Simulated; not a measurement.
# IrLa2In8, PBE: a self-consistent calculation at fixed positions

Program: an electronic-structure code (development build), plane waves with its own PAW datasets. The cell is strained, with displaced atoms. It was generated, and needn't be a real material.

## Input

Lengths are in Å, energies in eV and positions fractional. Keys for the starting density, mixing and convergence are left out.

```yaml
crystal:
  lattice:
    - [4.532295, -0.005645, 0.01195]
    - [-0.005645, 4.563947, -0.006484]
    - [0.031265, -0.016965, 11.906991]
  atoms:
    - { symbol: Ir, position: [0.03109, 0.992855, 0.500073] }
    - { symbol: La, position: [0.012242, 0.015478, 0.802263] }
    - { symbol: La, position: [0.002372, 0.990205, 0.196803] }
    - { symbol: In, position: [0.486562, 0.001918, 0.006373] }
    - { symbol: In, position: [0.009456, 0.513711, 0.997296] }
    - { symbol: In, position: [0.998125, 0.503582, 0.624129] }
    - { symbol: In, position: [0.496715, 0.022774, 0.625232] }
    - { symbol: In, position: [0.99549, 0.503611, 0.382363] }
    - { symbol: In, position: [0.524387, 0.994045, 0.382538] }
    - { symbol: In, position: [0.480104, 0.514281, 0.798461] }
    - { symbol: In, position: [0.495301, 0.526142, 0.195692] }
kpoints:
  mp_grid: { grid: [4, 4, 2], shift: [0.0, 0.5, 0.0] }
magnetization:
  spin_polarized: false
scf:
  occupations: { method: fermi_dirac }
  lower_state_search: "off"
hamiltonian:
  pseudopotentials: { kind: paw }
  xc: pbe
basis:
  ecutwfc: 420
```

## Result

- Free energy: -69221.4920 eV per cell, -6292.8629 eV per atom (its zero depends on the PAW datasets)
- Energy extrapolated to zero smearing: -69221.4349 eV per cell
- Valence electrons: 143
- k-points at the start of the run: 16
- Spin: not polarised

Electrons near each atom are the smooth valence density's integral over a sphere (radii in Å: Ir 1.40, La 1.40, In 1.40). The spheres may overlap, only waves up to 11 Å⁻¹ are summed, and the values aren't ionic charges.

| Atom | Electrons |
|---|---|
| Ir 1 | 16.19 |
| La 2 | 8.42 |
| La 3 | 8.41 |
| In 4 | 11.53 |
| In 5 | 11.53 |
| In 6 | 11.68 |
| In 7 | 11.70 |
| In 8 | 11.67 |
| In 9 | 11.68 |
| In 10 | 11.59 |
| In 11 | 11.58 |

Long-wave Fourier components of the smooth valence density, as its integral over the cell times exp(-iG·r), in electrons:

| h k l | d, Å | Re | Im |
|---|---|---|---|
| 0 0 1 | 11.907 | -13.0 | 0.69 |
| 0 0 2 | 5.953 | 8.27 | -1.34 |
| 0 1 0 | 4.564 | 7.29 | 3.04 |
| 1 0 0 | 4.532 | 7.11 | -4.51 |
| 0 1 -1 | 4.266 | -17.6 | 1.98 |
| 0 1 1 | 4.258 | -12.0 | 0.47 |
| 1 0 1 | 4.243 | -12.3 | -0.34 |
| 1 0 -1 | 4.228 | -17.2 | -1.10 |
| 0 0 3 | 3.969 | 4.93 | -3.18 |
| 0 1 -2 | 3.627 | 17.8 | 0.16 |
| 0 1 2 | 3.617 | 16.5 | -0.90 |
| 1 0 2 | 3.615 | 16.2 | -0.35 |
| 1 0 -2 | 3.597 | 18.2 | -3.48 |
| 1 -1 0 | 3.220 | -12.9 | -1.01 |

This state isn't known to be the ground state.
